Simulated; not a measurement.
# Cs2Cl6Tl2, PBEsol: a self-consistent calculation at fixed positions

Program: an electronic-structure code (development build), plane waves with its own PAW datasets. The cell is a known structure type with other elements put in, then strained and with its atoms displaced. It was generated, and needn't be a real material.

## Input

Lengths are in Å, energies in eV and positions fractional. Keys for the starting density, mixing and convergence are left out.

```yaml
crystal:
  lattice:
    - [7.680889, 0.144527, -0.094256]
    - [-3.715281, 6.605068, 0.023152]
    - [-0.080647, -0.023688, 6.768917]
  atoms:
    - { symbol: Cs, position: [0.649818, 0.290757, 0.243096] }
    - { symbol: Cs, position: [0.30937, 0.657478, 0.754274] }
    - { symbol: Cl, position: [0.163062, 0.831122, 0.262269] }
    - { symbol: Cl, position: [0.321784, 0.171274, 0.744136] }
    - { symbol: Cl, position: [0.148332, 0.331549, 0.25289] }
    - { symbol: Cl, position: [0.841796, 0.155584, 0.745351] }
    - { symbol: Cl, position: [0.673385, 0.833436, 0.228217] }
    - { symbol: Cl, position: [0.855333, 0.653517, 0.759385] }
    - { symbol: Tl, position: [0.010294, 0.996378, 0.000585] }
    - { symbol: Tl, position: [0.997249, 0.002046, 0.478954] }
kpoints:
  mp_grid: { grid: [3, 3, 3], shift: [0.0, 0.5, 0.5] }
magnetization:
  spin_polarized: false
scf:
  occupations: { method: fermi_dirac }
  lower_state_search: "off"
hamiltonian:
  pseudopotentials: { kind: paw }
  xc: pbesol
basis:
  ecutwfc: 420
```

## Result

- Free energy: -40139.5819 eV per cell, -4013.9582 eV per atom (its zero depends on the PAW datasets)
- Energy extrapolated to zero smearing: -40139.4846 eV per cell
- Valence electrons: 86
- k-points at the start of the run: 14
- Spin: not polarised

Electrons near each atom are the smooth valence density's integral over a sphere (radii in Å: Cs 1.40, Cl 1.28, Tl 1.40). The spheres may overlap, only waves up to 11 Å⁻¹ are summed, and the values aren't ionic charges.

| Atom | Electrons |
|---|---|
| Cs 1 | 6.67 |
| Cs 2 | 6.67 |
| Cl 3 | 6.16 |
| Cl 4 | 6.14 |
| Cl 5 | 6.15 |
| Cl 6 | 6.15 |
| Cl 7 | 6.15 |
| Cl 8 | 6.12 |
| Tl 9 | 11.22 |
| Tl 10 | 11.22 |

Long-wave Fourier components of the smooth valence density, as its integral over the cell times exp(-iG·r), in electrons:

| h k l | d, Å | Re | Im |
|---|---|---|---|
| 0 0 1 | 6.767 | 0.80 | -1.37 |
| 1 0 0 | 6.764 | 24.2 | -1.61 |
| 0 1 0 | 6.674 | 22.6 | -0.91 |
| 1 -1 0 | 6.548 | 19.6 | -0.11 |
| 1 0 -1 | 4.843 | -2.14 | 0.34 |
| 0 1 -1 | 4.767 | 0.38 | 4.30 |
| 1 -1 -1 | 4.747 | -0.21 | 0.17 |
| 0 1 1 | 4.737 | -0.78 | -1.97 |
| 1 0 1 | 4.727 | 0.96 | 0.96 |
| 1 -1 1 | 4.666 | 1.08 | -1.36 |
| 1 1 0 | 3.913 | 16.5 | 2.19 |
| 2 -1 0 | 3.838 | 16.1 | -0.45 |
| 1 -2 0 | 3.788 | 16.2 | 0.03 |
| 1 1 -1 | 3.414 | -0.98 | 0.68 |

This state isn't known to be the ground state.
